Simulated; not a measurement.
# LuPb6, PBE: a self-consistent calculation at fixed positions

Program: an electronic-structure code (development build), plane waves with its own PAW datasets. The cell is a known structure type with other elements put in, at an estimated volume. It was generated, and needn't be a real material.

## Input

Lengths are in Å, energies in eV and positions fractional. Keys for the starting density, mixing and convergence are left out.

```yaml
crystal:
  lattice:
    - [6.165778, 0.0, 0.0]
    - [0.0, 6.165778, 0.0]
    - [0.0, 0.0, 6.165778]
  atoms:
    - { symbol: Lu, position: [0.0, 0.0, 0.0] }
    - { symbol: Pb, position: [0.5, 0.5, 0.207] }
    - { symbol: Pb, position: [0.5, 0.5, 0.793] }
    - { symbol: Pb, position: [0.207, 0.5, 0.5] }
    - { symbol: Pb, position: [0.793, 0.5, 0.5] }
    - { symbol: Pb, position: [0.5, 0.207, 0.5] }
    - { symbol: Pb, position: [0.5, 0.793, 0.5] }
kpoints:
  mp_grid: { grid: [3, 3, 3], shift: [0.5, 0.5, 0.5] }
magnetization:
  spin_polarized: false
scf:
  occupations: { method: fermi_dirac, width: 0.0466 }
  lower_state_search: "off"
hamiltonian:
  pseudopotentials: { kind: paw }
  xc: pbe
basis:
  ecutwfc: 420
```

## Result

- Free energy: -86148.4626 eV per cell, -12306.9232 eV per atom (its zero depends on the PAW datasets)
- Energy extrapolated to zero smearing: -86148.4238 eV per cell
- Valence electrons: 109
- k-points at the start of the run: 4
- Spin: not polarised

Electrons near each atom are the smooth valence density's integral over a sphere (radii in Å: Lu 1.40, Pb 1.40). The spheres may overlap, only waves up to 11 Å⁻¹ are summed, and the values aren't ionic charges.

| Atom | Electrons |
|---|---|
| Lu 1 | 22.56 |
| Pb 2 | 12.75 |
| Pb 3 | 12.75 |
| Pb 4 | 12.75 |
| Pb 5 | 12.75 |
| Pb 6 | 12.75 |
| Pb 7 | 12.75 |

Long-wave Fourier components of the smooth valence density, as its integral over the cell times exp(-iG·r), in electrons:

| h k l | d, Å | Re | Im |
|---|---|---|---|
| 0 0 1 | 6.166 | -18.6 | 0.00 |
| 0 1 0 | 6.166 | -18.6 | 0.00 |
| 1 0 0 | 6.166 | -18.6 | 0.00 |
| 0 1 1 | 4.360 | 29.6 | 0.00 |
| 0 1 -1 | 4.360 | 29.6 | 0.00 |
| 1 0 1 | 4.360 | 29.6 | 0.00 |
| 1 0 -1 | 4.360 | 29.6 | 0.00 |
| 1 1 0 | 4.360 | 29.6 | 0.00 |
| 1 -1 0 | 4.360 | 29.6 | 0.00 |
| 1 1 1 | 3.560 | 32.6 | 0.00 |
| 1 1 -1 | 3.560 | 32.6 | 0.00 |
| 1 -1 1 | 3.560 | 32.6 | 0.00 |
| 1 -1 -1 | 3.560 | 32.6 | 0.00 |
| 0 0 2 | 3.083 | 35.0 | 0.00 |

This state isn't known to be the ground state.
